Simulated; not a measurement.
# O9Ta2Na2Al3, a composed functional: a self-consistent calculation at fixed positions

Program: an electronic-structure code (development build), plane waves with its own PAW datasets. The cell is a known structure type with other elements put in, at an estimated volume. It was generated, and needn't be a real material.

## Input

Lengths are in Å, energies in eV and positions fractional. Keys for the starting density, mixing and convergence are left out.

```yaml
crystal:
  lattice:
    - [2.660425, 4.607991, 0.0]
    - [-2.660425, 4.607991, 0.0]
    - [-2.660425, 1.535994, 7.323419]
  atoms:
    - { symbol: O, position: [0.1574, 0.0548, 0.312] }
    - { symbol: O, position: [0.7878, 0.8454, 0.312] }
    - { symbol: O, position: [0.3668, 0.4758, 0.312] }
    - { symbol: O, position: [0.2122, 0.9452, 0.688] }
    - { symbol: O, position: [0.6332, 0.1546, 0.688] }
    - { symbol: O, position: [0.8426, 0.5242, 0.688] }
    - { symbol: O, position: [0.2617, 0.7383, 0.0] }
    - { symbol: O, position: [0.0, 0.2617, 0.0] }
    - { symbol: O, position: [0.7383, 0.0, 0.0] }
    - { symbol: Ta, position: [0.06481, 0.87038, 0.19443] }
    - { symbol: Ta, position: [0.93519, 0.12962, 0.80557] }
    - { symbol: Na, position: [0.202, 0.596, 0.606] }
    - { symbol: Na, position: [0.798, 0.404, 0.394] }
    - { symbol: Al, position: [0.36845, 0.2631, 0.10535] }
    - { symbol: Al, position: [0.63155, 0.7369, 0.89465] }
    - { symbol: Al, position: [0.5, 0.0, 0.5] }
kpoints:
  mp_grid: { grid: [4, 4, 3], shift: [0.0, 0.0, 0.5] }
magnetization:
  spin_polarized: false
scf:
  occupations: { method: gaussian, width: 0.099 }
  lower_state_search: "off"
hamiltonian:
  pseudopotentials: { kind: paw }
  xc: { exchange: r2scan, correlation: pbe }
basis:
  ecutwfc: 500
```

## Result

- Free energy: -29606.7388 eV per cell, -1850.4212 eV per atom (its zero depends on the PAW datasets)
- Energy extrapolated to zero smearing: -29606.7170 eV per cell
- Valence electrons: 107
- k-points at the start of the run: 17
- Spin: not polarised

Electrons near each atom are the smooth valence density's integral over a sphere (radii in Å: O 0.95, Ta 1.40, Na 1.40, Al 1.40). The spheres may overlap, only waves up to 11 Å⁻¹ are summed, and the values aren't ionic charges.

| Atom | Electrons |
|---|---|
| O 1 | 5.91 |
| O 2 | 5.91 |
| O 3 | 5.91 |
| O 4 | 5.91 |
| O 5 | 5.91 |
| O 6 | 5.91 |
| O 7 | 5.91 |
| O 8 | 5.91 |
| O 9 | 5.91 |
| Ta 10 | 13.33 |
| Ta 11 | 13.33 |
| Na 12 | 8.59 |
| Na 13 | 8.59 |
| Al 14 | 2.01 |
| Al 15 | 2.01 |
| Al 16 | 2.05 |

Long-wave Fourier components of the smooth valence density, as its integral over the cell times exp(-iG·r), in electrons:

| h k l | d, Å | Re | Im |
|---|---|---|---|
| 0 0 1 | 7.323 | -0.08 | 0.00 |
| 0 1 1 | 4.510 | 24.2 | 0.00 |
| 1 0 0 | 4.510 | 24.2 | 0.00 |
| 1 1 0 | 4.510 | 24.2 | 0.00 |
| 0 1 0 | 4.249 | 10.7 | 0.00 |
| 1 0 -1 | 4.249 | 10.7 | 0.00 |
| 1 1 1 | 4.249 | 10.7 | 0.00 |
| 0 0 2 | 3.662 | -13.8 | 0.00 |
| 1 0 1 | 3.530 | 1.72 | 0.00 |
| 1 1 -1 | 3.530 | 1.72 | 0.00 |
| 0 1 2 | 3.530 | 1.72 | 0.00 |
| 0 1 -1 | 3.180 | 6.64 | 0.00 |
| 1 0 -2 | 3.180 | 6.64 | 0.00 |
| 1 1 2 | 3.180 | 6.64 | 0.00 |

This state isn't known to be the ground state.
